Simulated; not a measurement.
# Co2Ag2, LDA: a self-consistent calculation at fixed positions

Program: an electronic-structure code (development build), plane waves with its own PAW datasets. The cell is a known structure type with other elements put in, at an estimated volume. It was generated, and needn't be a real material.

## Input

Lengths are in Å, energies in eV and positions fractional. Keys for the starting density, mixing and convergence are left out.

```yaml
crystal:
  lattice:
    - [2.852447, 0.0, 0.0]
    - [-1.426223, 0.823435, 8.590884]
    - [1.426223, -2.470304, 0.0]
  atoms:
    - { symbol: Co, position: [0.37457, 0.12371, 0.37457], spin: 2.51, spin_axis: [0.0, 0.0, 1.0] }
    - { symbol: Co, position: [0.62543, 0.87629, 0.62543], spin: 2.51, spin_axis: [0.86603, 0.0, 0.5] }
    - { symbol: Ag, position: [0.8782, 0.6346, 0.8782] }
    - { symbol: Ag, position: [0.1218, 0.3654, 0.1218] }
kpoints:
  mp_grid: { grid: [7, 2, 7], shift: [0.5, 0.0, 0.5] }
magnetization:
  noncollinear: true
  spin_orbit: false
scf:
  occupations: { method: fermi_dirac, width: 0.0872 }
hamiltonian:
  pseudopotentials: { kind: paw }
  xc: lda
basis:
  ecutwfc: 420
```

## Result

The moments were held by a constraint that the input above leaves out: spin_locking {"lock_directions": true}.

- Free energy: -25039.6292 eV per cell, -6259.9073 eV per atom (its zero depends on the PAW datasets)
- Energy extrapolated to zero smearing: -25039.5727 eV per cell
- Valence electrons: 72
- k-points at the start of the run: 32
- Spin: spinor wavefunctions
- Total spin moment of the cell: about (1.5, 0.0, 2.6) μB

Electrons near each atom are the smooth valence density's integral over a sphere (radii in Å: Co 1.39, Ag 1.40). The spheres may overlap, only waves up to 11 Å⁻¹ are summed, and the values aren't ionic charges. The spin moments are the program's own, under a smooth weight round each atom that overlaps its neighbours', so an atom can show some of a neighbour's spin and they needn't add up to the total.

| Atom | Electrons | Spin moment (x, y, z), μB |
|---|---|---|
| Co 1 | 16.29 | 0.00, 0.00, 1.70 |
| Co 2 | 16.29 | 1.47, 0.00, 0.85 |
| Ag 3 | 18.26 | 0.01, 0.00, 0.00 |
| Ag 4 | 18.26 | 0.00, 0.00, 0.01 |

Long-wave Fourier components of the smooth valence density, as its integral over the cell times exp(-iG·r), in electrons:

| h k l | d, Å | Re | Im |
|---|---|---|---|
| 0 1 0 | 8.591 | -0.60 | 0.00 |
| 0 2 0 | 4.295 | -3.22 | 0.00 |
| 0 3 0 | 2.864 | 3.16 | 0.00 |
| 1 0 0 | 2.459 | -0.41 | 0.00 |
| 1 -1 1 | 2.459 | -0.41 | 0.00 |
| 0 0 1 | 2.459 | -0.41 | 0.00 |
| 1 -1 0 | 2.426 | 0.72 | 0.00 |
| 0 1 -1 | 2.426 | 0.72 | 0.00 |
| 1 0 1 | 2.426 | 0.72 | 0.00 |
| 1 1 0 | 2.307 | -41.1 | 0.00 |
| 0 1 1 | 2.307 | -41.1 | 0.00 |
| 1 -2 1 | 2.307 | -41.1 | 0.00 |
| 0 2 -1 | 2.228 | -0.29 | 0.00 |
| 1 1 1 | 2.228 | -0.29 | 0.00 |
